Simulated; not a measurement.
# Tl3Nd, a composed functional: a self-consistent calculation at fixed positions

Program: an electronic-structure code (development build), plane waves with its own PAW datasets. The cell is a known structure type with other elements put in, at an estimated volume. It was generated, and needn't be a real material.

## Input

Lengths are in Å, energies in eV and positions fractional. Keys for the starting density, mixing and convergence are left out.

```yaml
crystal:
  lattice:
    - [4.763833, 0.0, 0.0]
    - [0.0, 4.763833, 0.0]
    - [0.0, 0.0, 4.763833]
  atoms:
    - { symbol: Tl, position: [0.0, 0.5, 0.5] }
    - { symbol: Tl, position: [0.5, 0.0, 0.5] }
    - { symbol: Tl, position: [0.5, 0.5, 0.0] }
    - { symbol: Nd, position: [0.0, 0.0, 0.0], spin: 3.0 }
kpoints:
  mp_grid: { grid: [4, 4, 4], shift: [0, 0, 0] }
magnetization:
  spin_polarized: true
scf:
  occupations: { method: fermi_dirac, width: 0.0308 }
hamiltonian:
  pseudopotentials: { kind: paw }
  xc:
    exchange: pbe
    correlation: pbe
    exx: { coeff: 0.356, omega: 0.138 }
basis:
  ecutwfc: 420
```

## Result

- Free energy: -41684.4104 eV per cell, -10421.1026 eV per atom (its zero depends on the PAW datasets)
- Energy extrapolated to zero smearing: -41684.4085 eV per cell
- Valence electrons: 53
- k-points at the start of the run: 10
- Spin: collinear
- Total spin moment of the cell: about 3.2 μB

Electrons near each atom are the smooth valence density's integral over a sphere (radii in Å: Tl 1.40, Nd 1.40). The spheres may overlap, only waves up to 11 Å⁻¹ are summed, and the values aren't ionic charges. The spin moments are the program's own, from other spheres that don't overlap.

| Atom | Electrons | Spin moment, μB |
|---|---|---|
| Tl 1 | 11.34 | 0.02 |
| Tl 2 | 11.33 | 0.00 |
| Tl 3 | 11.33 | 0.00 |
| Nd 4 | 11.39 | 3.06 |

Long-wave Fourier components of the smooth valence density, as its integral over the cell times exp(-iG·r), in electrons:

| h k l | d, Å | Re | Im |
|---|---|---|---|
| 0 0 1 | 4.764 | -0.02 | 0.00 |
| 0 1 0 | 4.764 | -0.02 | 0.00 |
| 0 1 1 | 3.369 | -0.49 | 0.00 |
| 0 1 -1 | 3.369 | -0.49 | 0.00 |
| 1 0 1 | 3.369 | -0.49 | 0.00 |
| 1 0 -1 | 3.369 | -0.50 | 0.00 |
| 1 1 0 | 3.369 | -0.49 | 0.00 |
| 1 -1 0 | 3.369 | -0.50 | 0.00 |
| 1 1 1 | 2.750 | 24.4 | 0.00 |
| 1 1 -1 | 2.750 | 24.4 | 0.00 |
| 1 -1 1 | 2.750 | 24.4 | 0.00 |
| 1 -1 -1 | 2.750 | 24.4 | 0.00 |
| 0 0 2 | 2.382 | 19.9 | 0.00 |
| 0 2 0 | 2.382 | 19.9 | 0.00 |

This state isn't known to be the ground state. An open f shell has many self-consistent states, and a run often ends in a higher one.
